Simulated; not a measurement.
# Be8Fe4, PBE: a self-consistent calculation at fixed positions

Program: an electronic-structure code (development build), plane waves with its own PAW datasets. The cell matches entry 7221338 of the Crystallography Open Database, at 1.043 times its volume per atom.

## Input

Lengths are in Å, energies in eV and positions fractional. Keys for the starting density, mixing and convergence are left out.

```yaml
crystal:
  lattice:
    - [4.281654, 0.0, 0.0]
    - [-2.140827, 3.708025, 0.0]
    - [0.0, 0.0, 6.966408]
  atoms:
    - { symbol: Be, position: [0.83031, 0.66062, 0.25] }
    - { symbol: Be, position: [0.16969, 0.83031, 0.75] }
    - { symbol: Be, position: [0.33938, 0.16969, 0.25] }
    - { symbol: Be, position: [0.16969, 0.33938, 0.75] }
    - { symbol: Be, position: [0.83031, 0.16969, 0.25] }
    - { symbol: Be, position: [0.66062, 0.83031, 0.75] }
    - { symbol: Be, position: [0.0, 0.0, 0.0] }
    - { symbol: Be, position: [0.0, 0.0, 0.5] }
    - { symbol: Fe, position: [0.3333, 0.6667, 0.06161] }
    - { symbol: Fe, position: [0.6666, 0.3333, 0.56161] }
    - { symbol: Fe, position: [0.3333, 0.6667, 0.43839] }
    - { symbol: Fe, position: [0.6667, 0.3334, 0.93839] }
kpoints:
  mp_grid: { grid: [5, 5, 3], shift: [0.0, 0.0, 0.0] }
magnetization:
  spin_polarized: false
scf:
  occupations: { method: fermi_dirac }
  lower_state_search: "off"
hamiltonian:
  pseudopotentials: { kind: paw }
  xc: pbe
basis:
  ecutwfc: 420
```

## Result

- Free energy: -18665.8719 eV per cell, -1555.4893 eV per atom (its zero depends on the PAW datasets)
- Energy extrapolated to zero smearing: -18665.6339 eV per cell
- Valence electrons: 80
- k-points at the start of the run: 24
- Spin: not polarised

Electrons near each atom are the smooth valence density's integral over a sphere (radii in Å: Be 1.31, Fe 1.40). The spheres may overlap, only waves up to 11 Å⁻¹ are summed, and the values aren't ionic charges.

| Atom | Electrons |
|---|---|
| Be 1 | 2.43 |
| Be 2 | 2.44 |
| Be 3 | 2.43 |
| Be 4 | 2.43 |
| Be 5 | 2.44 |
| Be 6 | 2.43 |
| Be 7 | 2.40 |
| Be 8 | 2.40 |
| Fe 9 | 15.84 |
| Fe 10 | 15.84 |
| Fe 11 | 15.84 |
| Fe 12 | 15.84 |

Long-wave Fourier components of the smooth valence density, as its integral over the cell times exp(-iG·r), in electrons:

| h k l | d, Å | Re | Im |
|---|---|---|---|
| 0 1 0 | 3.708 | -22.7 | 0.00 |
| 1 0 0 | 3.708 | -22.7 | 0.00 |
| 1 -1 0 | 3.708 | -22.7 | -0.01 |
| 0 0 2 | 3.483 | 31.9 | 0.00 |
| 0 1 1 | 3.273 | 14.3 | 0.00 |
| 0 1 -1 | 3.273 | -14.3 | 0.01 |
| 1 0 1 | 3.273 | -14.3 | 0.00 |
| 1 0 -1 | 3.273 | 14.3 | 0.01 |
| 1 -1 1 | 3.273 | 14.3 | 0.00 |
| 1 -1 -1 | 3.273 | -14.3 | 0.00 |
| 0 1 2 | 2.539 | -14.3 | 0.00 |
| 0 1 -2 | 2.539 | -14.3 | 0.01 |
| 1 0 2 | 2.539 | -14.3 | 0.00 |
| 1 0 -2 | 2.539 | -14.3 | -0.01 |

This state isn't known to be the ground state.
